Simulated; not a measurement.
# O8ZnW2Li2, r2SCAN: a self-consistent calculation at fixed positions

Program: an electronic-structure code (development build), plane waves with its own PAW datasets. The cell is a known structure type with other elements put in, at an estimated volume. It was generated, and needn't be a real material.

## Input

Lengths are in Å, energies in eV and positions fractional. Keys for the starting density, mixing and convergence are left out.

```yaml
crystal:
  lattice:
    - [5.026077, 0.0, 0.0]
    - [2.476266, 5.195625, 0.0]
    - [-0.153055, 2.269445, 5.559954]
  atoms:
    - { symbol: O, position: [0.033, 0.2413, 0.9237] }
    - { symbol: O, position: [0.967, 0.7587, 0.0763] }
    - { symbol: Zn, position: [0.5, 0.0, 0.0] }
    - { symbol: W, position: [0.7374, 0.5335, 0.6644] }
    - { symbol: W, position: [0.2626, 0.4665, 0.3356] }
    - { symbol: O, position: [0.5492, 0.2783, 0.6668] }
    - { symbol: O, position: [0.4508, 0.7217, 0.3332] }
    - { symbol: O, position: [0.9554, 0.726, 0.5409] }
    - { symbol: O, position: [0.0446, 0.274, 0.4591] }
    - { symbol: O, position: [0.4868, 0.7506, 0.8065] }
    - { symbol: O, position: [0.5132, 0.2494, 0.1935] }
    - { symbol: Li, position: [0.977, 0.074, 0.257] }
    - { symbol: Li, position: [0.023, 0.926, 0.743] }
kpoints:
  mp_grid: { grid: [4, 4, 3], shift: [0.5, 0.0, 0.5] }
magnetization:
  spin_polarized: false
scf:
  occupations: { method: gaussian, width: 0.0542 }
  lower_state_search: "off"
hamiltonian:
  pseudopotentials: { kind: paw }
  xc: r2scan
basis:
  ecutwfc: 500
```

## Result

- Free energy: -29087.7515 eV per cell, -2237.5193 eV per atom (its zero depends on the PAW datasets)
- Energy extrapolated to zero smearing: -29087.7515 eV per cell
- Valence electrons: 94
- k-points at the start of the run: 24
- Spin: not polarised

Electrons near each atom are the smooth valence density's integral over a sphere (radii in Å: O 0.95, Zn 1.40, W 1.40, Li 1.40). The spheres may overlap, only waves up to 11 Å⁻¹ are summed, and the values aren't ionic charges.

| Atom | Electrons |
|---|---|
| O 1 | 5.76 |
| O 2 | 5.76 |
| Zn 3 | 11.23 |
| W 4 | 13.20 |
| W 5 | 13.20 |
| O 6 | 5.75 |
| O 7 | 5.75 |
| O 8 | 5.76 |
| O 9 | 5.76 |
| O 10 | 5.76 |
| O 11 | 5.76 |
| Li 12 | 3.20 |
| Li 13 | 3.20 |

Long-wave Fourier components of the smooth valence density, as its integral over the cell times exp(-iG·r), in electrons:

| h k l | d, Å | Re | Im |
|---|---|---|---|
| 0 0 1 | 5.560 | -3.57 | 0.00 |
| 0 1 0 | 4.810 | -8.76 | 0.00 |
| 0 1 1 | 4.598 | 18.5 | 0.00 |
| 1 1 0 | 4.459 | -8.42 | 0.00 |
| 1 0 0 | 4.449 | -7.00 | 0.00 |
| 1 0 -1 | 3.864 | 8.17 | 0.00 |
| 1 1 1 | 3.772 | 9.87 | 0.00 |
| 1 1 -1 | 3.244 | -22.7 | 0.00 |
| 1 0 1 | 3.182 | -21.2 | 0.00 |
| 0 1 -1 | 3.103 | 21.4 | 0.00 |
| 0 1 2 | 2.935 | 12.3 | 0.00 |
| 1 -1 -1 | 2.824 | -19.6 | 0.00 |
| 1 2 1 | 2.793 | -19.8 | 0.00 |
| 0 0 2 | 2.780 | -0.14 | 0.00 |

This state isn't known to be the ground state.
